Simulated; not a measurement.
# CoCl2, a composed functional: a self-consistent calculation at fixed positions

Program: an electronic-structure code (development build), plane waves with its own PAW datasets. The cell is strained, with displaced atoms. It was generated, and needn't be a real material.

## Input

Lengths are in Å, energies in eV and positions fractional. Keys for the starting density, mixing and convergence are left out.

```yaml
crystal:
  lattice:
    - [1.752959, 3.016642, 0.017985]
    - [-1.758301, 3.019726, 0.013799]
    - [-1.749658, 1.037683, 5.759626]
  atoms:
    - { symbol: Co, position: [0.976491, 0.95303, 0.982683], spin: 3.0 }
    - { symbol: Cl, position: [0.337043, 0.521293, 0.727387], spin: 0.0 }
    - { symbol: Cl, position: [0.732854, 0.481024, 0.22029], spin: 0.0 }
kpoints:
  mp_grid: { grid: [6, 6, 3], shift: [0, 0, 0] }
magnetization:
  spin_polarized: true
scf:
  occupations: { method: fermi_dirac }
hamiltonian:
  pseudopotentials: { kind: paw }
  xc: { exchange: pbesol, correlation: pbesol, exx: { coeff: 0.213 } }
basis:
  ecutwfc: 420
```

## Result

- Free energy: -7234.6987 eV per cell, -2411.5662 eV per atom (its zero depends on the PAW datasets)
- Energy extrapolated to zero smearing: -7234.6987 eV per cell
- Valence electrons: 31
- k-points at the start of the run: 56
- Spin: collinear
- Total spin moment of the cell: about 3.0 μB

Electrons near each atom are the smooth valence density's integral over a sphere (radii in Å: Co 1.39, Cl 1.28). The spheres may overlap, only waves up to 11 Å⁻¹ are summed, and the values aren't ionic charges. The spin moments are the program's own, from other spheres that don't overlap.

| Atom | Electrons | Spin moment, μB |
|---|---|---|
| Co 1 | 16.17 | 2.61 |
| Cl 2 | 6.27 | 0.12 |
| Cl 3 | 6.27 | 0.12 |

Long-wave Fourier components of the smooth valence density, as its integral over the cell times exp(-iG·r), in electrons:

| h k l | d, Å | Re | Im |
|---|---|---|---|
| 0 0 1 | 5.756 | 15.4 | 1.72 |
| 0 1 1 | 2.993 | 10.4 | 4.70 |
| 1 0 0 | 2.991 | 10.0 | 2.32 |
| 1 1 0 | 2.968 | 14.1 | 4.63 |
| 0 0 2 | 2.878 | 5.68 | 0.51 |
| 0 1 0 | 2.862 | 5.10 | 3.59 |
| 1 1 1 | 2.858 | 4.61 | 6.77 |
| 1 0 -1 | 2.855 | 6.32 | 2.85 |
| 1 0 1 | 2.490 | 15.6 | 2.58 |
| 0 1 2 | 2.488 | 14.5 | 7.06 |
| 1 1 -1 | 2.461 | 14.7 | 1.97 |
| 1 1 2 | 2.284 | 6.32 | 6.37 |
| 0 1 -1 | 2.277 | 10.7 | 1.92 |
| 1 0 -2 | 2.271 | 11.4 | -1.26 |

This state isn't known to be the ground state.
